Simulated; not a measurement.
# AlCl6, a composed functional: a self-consistent calculation at fixed positions

Program: an electronic-structure code (development build), plane waves with its own PAW datasets. The system is an isolated atom, molecule or cluster in a periodic box.

## Input

Lengths are in Å, energies in eV and positions fractional. Keys for the starting density, mixing and convergence are left out.

```yaml
crystal:
  lattice:
    - [11.532533, 0.0, 0.0]
    - [0.0, 11.532533, 0.0]
    - [0.0, 0.0, 11.532533]
  atoms:
    - { symbol: Al, position: [0.5, 0.5, 0.5], spin: 0.1429 }
    - { symbol: Cl, position: [0.687029098, 0.5, 0.5], spin: 0.1429 }
    - { symbol: Cl, position: [0.5, 0.687029098, 0.5], spin: 0.1429 }
    - { symbol: Cl, position: [0.312970902, 0.5, 0.5], spin: 0.1429 }
    - { symbol: Cl, position: [0.5, 0.312970902, 0.5], spin: 0.1429 }
    - { symbol: Cl, position: [0.5, 0.5, 0.687029098], spin: 0.1429 }
    - { symbol: Cl, position: [0.5, 0.5, 0.312970902], spin: 0.1429 }
kpoints:
  mp_grid: { grid: [1, 1, 1], shift: [0, 0, 0] }
magnetization:
  spin_polarized: true
scf:
  occupations: { method: gaussian, width: 0.0408 }
hamiltonian:
  pseudopotentials: { kind: paw }
  xc: { exchange: pbesol, correlation: pbesol, exx: { coeff: 0.449 } }
basis:
  ecutwfc: 420
```

## Result

- Free energy: -6966.0498 eV per cell, -995.1500 eV per atom (its zero depends on the PAW datasets)
- Energy extrapolated to zero smearing: -6966.0498 eV per cell
- Valence electrons: 45
- k-points at the start of the run: 1
- Spin: collinear
- Total spin moment of the cell: about 3.0 μB

Electrons near each atom are the smooth valence density's integral over a sphere (radii in Å: Al 1.40, Cl 1.28). The spheres may overlap, only waves up to 11 Å⁻¹ are summed, and the values aren't ionic charges. The spin moments are the program's own, from other spheres that don't overlap.

| Atom | Electrons | Spin moment, μB |
|---|---|---|
| Al 1 | 3.48 | -0.01 |
| Cl 2 | 6.13 | 0.36 |
| Cl 3 | 6.13 | 0.36 |
| Cl 4 | 6.13 | 0.36 |
| Cl 5 | 6.13 | 0.36 |
| Cl 6 | 6.13 | 0.36 |
| Cl 7 | 6.13 | 0.36 |

Long-wave Fourier components of the smooth valence density, as its integral over the cell times exp(-iG·r), in electrons:

| h k l | d, Å | Re | Im |
|---|---|---|---|
| 0 0 1 | 11.533 | -34.4 | 0.00 |
| 0 1 0 | 11.533 | -34.4 | 0.00 |
| 1 0 0 | 11.533 | -34.4 | 0.00 |
| 0 1 1 | 8.155 | 24.8 | 0.00 |
| 0 1 -1 | 8.155 | 24.8 | -0.01 |
| 1 0 1 | 8.155 | 24.8 | -0.01 |
| 1 0 -1 | 8.155 | 24.8 | 0.00 |
| 1 1 0 | 8.155 | 24.8 | 0.01 |
| 1 -1 0 | 8.155 | 24.8 | 0.00 |
| 1 1 1 | 6.658 | -16.0 | 0.00 |
| 1 1 -1 | 6.658 | -16.0 | 0.00 |
| 1 -1 1 | 6.658 | -16.0 | 0.00 |
| 1 -1 -1 | 6.658 | -16.1 | 0.00 |
| 0 0 2 | 5.766 | 16.8 | 0.00 |

This state isn't known to be the ground state.
